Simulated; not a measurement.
# NiSnF6, PBE +U: a self-consistent calculation at fixed positions

Program: an electronic-structure code (development build), plane waves with its own PAW datasets. The cell is strained, with displaced atoms. It was generated, and needn't be a real material.

## Input

Lengths are in Å, energies in eV and positions fractional. Keys for the starting density, mixing and convergence are left out.

```yaml
crystal:
  lattice:
    - [2.543852, 4.413152, 0.034375]
    - [-2.607971, 4.450171, -0.004747]
    - [-2.551762, 1.510959, 4.582489]
  atoms:
    - { symbol: Ni, position: [0.522527, 0.005055, 0.497314] }
    - { symbol: Sn, position: [0.981037, 0.007643, 0.005739] }
    - { symbol: F, position: [0.42737, 0.552778, 0.233818] }
    - { symbol: F, position: [0.99872, 0.189272, 0.236055] }
    - { symbol: F, position: [0.814547, 0.790384, 0.222101] }
    - { symbol: F, position: [0.575001, 0.432708, 0.761957] }
    - { symbol: F, position: [0.956347, 0.828153, 0.765558] }
    - { symbol: F, position: [0.196259, 0.230929, 0.72509] }
kpoints:
  mp_grid: { grid: [4, 5, 4], shift: [0.5, 0.0, 0.0] }
magnetization:
  spin_polarized: true
scf:
  occupations: { method: cold, width: 0.03 }
hamiltonian:
  pseudopotentials: { kind: paw }
  xc: pbe
  hubbard:
    projectors: all-electron-ortho-atomic
    sites: [{ species: Ni, l: d, u: 5.92, j: 0.44 }]
basis:
  ecutwfc: 420
```

## Result

- Free energy: -16711.5869 eV per cell, -2088.9484 eV per atom (its zero depends on the PAW datasets)
- Energy extrapolated to zero smearing: -16711.5869 eV per cell
- Valence electrons: 74
- k-points at the start of the run: 40
- Spin: collinear
- Total spin moment of the cell: about 2.0 μB

Electrons near each atom are the smooth valence density's integral over a sphere (radii in Å: Ni 1.38, Sn 1.40, F 0.96). The spheres may overlap, only waves up to 11 Å⁻¹ are summed, and the values aren't ionic charges. The spin moments are the program's own, from other spheres that don't overlap.

| Atom | Electrons | Spin moment, μB |
|---|---|---|
| Ni 1 | 16.45 | 1.81 |
| Sn 2 | 13.46 | 0.00 |
| F 3 | 6.68 | 0.02 |
| F 4 | 6.73 | 0.01 |
| F 5 | 6.85 | 0.01 |
| F 6 | 6.73 | 0.01 |
| F 7 | 6.73 | 0.02 |
| F 8 | 6.67 | 0.02 |

Eigenvalues of the Hubbard occupation matrices (spin up; spin down):

- Ni 1 3d: 1.00 1.00 1.00 1.00 1.00; 0.06 0.07 1.00 1.00 1.00

Long-wave Fourier components of the smooth valence density, as the integral over the cell of the density times exp(-iG·r), in electrons:

| h k l | d, Å | Re | Im |
|---|---|---|---|
| 0 0 1 | 4.597 | -2.49 | -0.56 |
| 0 1 1 | 4.250 | 0.02 | 1.50 |
| 1 0 0 | 4.234 | 0.72 | 4.95 |
| 1 1 0 | 4.210 | 0.86 | 5.15 |
| 0 1 0 | 3.775 | 19.9 | -1.89 |
| 1 1 1 | 3.739 | 20.8 | -2.35 |
| 1 0 -1 | 3.697 | 19.4 | 1.70 |
| 1 0 1 | 2.742 | 23.8 | 0.21 |
| 0 1 2 | 2.720 | 22.4 | -0.24 |
| 1 1 -1 | 2.712 | 24.5 | 0.78 |
| 1 2 1 | 2.579 | 6.42 | -2.43 |
| 1 -1 -1 | 2.575 | 6.55 | -1.45 |
| 2 1 0 | 2.547 | 3.87 | -1.30 |
| 0 1 -1 | 2.359 | -9.63 | 2.04 |

This state isn't known to be the ground state.
